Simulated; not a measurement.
# In2, PBE: a self-consistent calculation at fixed positions

Program: an electronic-structure code (development build), plane waves with its own PAW datasets. The system is an isolated atom, molecule or cluster in a periodic box.

## Input

Lengths are in Å, energies in eV and positions fractional. Keys for the starting density, mixing and convergence are left out.

```yaml
crystal:
  lattice:
    - [13.897057, 0.0, 0.0]
    - [0.0, 12.264139, 0.0]
    - [0.0, 0.0, 8.366055]
  atoms:
    - { symbol: In, position: [0.371702, 0.527516, 0.437224] }
    - { symbol: In, position: [0.601138, 0.395095, 0.449222] }
kpoints:
  mp_grid: { grid: [1, 1, 1], shift: [0.0, 0.0, 0.0] }
magnetization:
  spin_polarized: false
scf:
  occupations: { method: fermi_dirac }
  lower_state_search: "off"
hamiltonian:
  pseudopotentials: { kind: paw }
  xc: pbe
basis:
  ecutwfc: 420
```

## Result

- Free energy: -11192.2219 eV per cell, -5596.1110 eV per atom (its zero depends on the PAW datasets)
- Energy extrapolated to zero smearing: -11192.0760 eV per cell
- Valence electrons: 26
- k-points at the start of the run: 1
- Spin: not polarised

Electrons near each atom are the smooth valence density's integral over a sphere (radii in Å: In 1.40). The spheres may overlap, only waves up to 11 Å⁻¹ are summed, and the values aren't ionic charges.

| Atom | Electrons |
|---|---|
| In 1 | 11.24 |
| In 2 | 11.24 |

Long-wave Fourier components of the smooth valence density, as its integral over the cell times exp(-iG·r), in electrons:

| h k l | d, Å | Re | Im |
|---|---|---|---|
| 1 0 0 | 13.897 | -18.7 | -1.60 |
| 0 1 0 | 12.264 | -22.1 | -5.48 |
| 1 1 0 | 9.195 | 21.8 | 7.44 |
| 1 -1 0 | 9.195 | 9.92 | -1.58 |
| 0 0 1 | 8.366 | -22.4 | -8.33 |
| 1 0 1 | 7.168 | 15.1 | 7.17 |
| 1 0 -1 | 7.168 | 17.3 | -4.81 |
| 2 0 0 | 6.949 | 2.86 | 0.49 |
| 0 1 1 | 6.911 | 17.6 | 12.1 |
| 0 1 -1 | 6.911 | 20.5 | -2.34 |
| 1 1 1 | 6.188 | -16.3 | -13.3 |
| 1 1 -1 | 6.188 | -21.6 | 0.61 |
| 1 -1 1 | 6.188 | -8.38 | -1.69 |
| 1 -1 -1 | 6.188 | -8.77 | 4.96 |

This state isn't known to be the ground state.
